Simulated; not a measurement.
# Hg3Sr3O6, a composed functional: a self-consistent calculation at fixed positions

Program: an electronic-structure code (development build), plane waves with its own PAW datasets. The cell is a known structure type with other elements put in, at an estimated volume, with no exact symmetry. It was generated, and needn't be a real material.

## Input

Lengths are in Å, energies in eV and positions fractional. Keys for the starting density, mixing and convergence are left out.

```yaml
crystal:
  lattice:
    - [3.85573623, -0.00054664, -0.00297151]
    - [-1.92834122, 3.32360639, -0.00809203]
    - [-0.01472163, -0.05479032, 19.06343049]
  atoms:
    - { symbol: Hg, position: [0.374533, 0.994602, 0.66443] }
    - { symbol: Hg, position: [0.002135, 0.375279, 0.335066] }
    - { symbol: Hg, position: [0.636867, 0.639654, 0.997289] }
    - { symbol: Sr, position: [0.370942, 0.995059, 0.164853] }
    - { symbol: Sr, position: [0.986921, 0.361332, 0.835178] }
    - { symbol: Sr, position: [0.630609, 0.628645, 0.499616] }
    - { symbol: O, position: [0.629255, 0.641852, 0.10464] }
    - { symbol: O, position: [0.378333, 0.01955, 0.767804] }
    - { symbol: O, position: [0.990908, 0.374773, 0.436686] }
    - { symbol: O, position: [0.6459, 0.648349, 0.895364] }
    - { symbol: O, position: [0.008424, 0.369703, 0.230106] }
    - { symbol: O, position: [0.38111, 0.007092, 0.566084] }
kpoints:
  mp_grid: { grid: [5, 5, 1], shift: [0.0, 0.0, 0.5] }
magnetization:
  spin_polarized: false
scf:
  occupations: { method: fermi_dirac, width: 0.1249 }
  lower_state_search: "off"
hamiltonian:
  pseudopotentials: { kind: paw }
  xc: { exchange: { pbe: 0.14, slater: 0.86 }, correlation: vwn5 }
basis:
  ecutwfc: 420
```

## Result

- Free energy: -54480.2152 eV per cell, -4540.0179 eV per atom (its zero depends on the PAW datasets)
- Energy extrapolated to zero smearing: -54480.2151 eV per cell
- Valence electrons: 126
- k-points at the start of the run: 13
- Spin: not polarised

Electrons near each atom are the smooth valence density's integral over a sphere (radii in Å: Hg 1.40, Sr 1.40, O 0.95). The spheres may overlap, only waves up to 11 Å⁻¹ are summed, and the values aren't ionic charges.

| Atom | Electrons |
|---|---|
| Hg 1 | 18.97 |
| Hg 2 | 18.84 |
| Hg 3 | 18.79 |
| Sr 4 | 8.15 |
| Sr 5 | 8.13 |
| Sr 6 | 8.13 |
| O 7 | 5.59 |
| O 8 | 5.62 |
| O 9 | 5.65 |
| O 10 | 5.64 |
| O 11 | 5.60 |
| O 12 | 5.69 |

Long-wave Fourier components of the smooth valence density, as the integral over the cell of the density times exp(-iG·r), in electrons:

| h k l | d, Å | Re | Im |
|---|---|---|---|
| 0 0 1 | 19.063 | -0.34 | 0.38 |
| 0 0 2 | 9.532 | 0.74 | 0.31 |
| 0 0 3 | 6.354 | 16.3 | 1.01 |
| 0 0 4 | 4.766 | -2.34 | 1.32 |
| 0 0 5 | 3.813 | 1.09 | 1.05 |
| 1 -1 0 | 3.336 | -11.5 | 0.81 |
| 1 0 0 | 3.335 | -10.4 | 1.66 |
| 0 1 0 | 3.323 | -9.42 | 1.13 |
| 1 0 -1 | 3.287 | -20.6 | 40.9 |
| 1 -1 1 | 3.287 | 47.1 | 0.70 |
| 1 -1 -1 | 3.285 | 7.50 | 0.70 |
| 1 0 1 | 3.283 | -3.76 | -5.77 |
| 0 1 -1 | 3.277 | -2.50 | -5.47 |
| 0 1 1 | 3.271 | -21.0 | 41.1 |

This state isn't known to be the ground state.
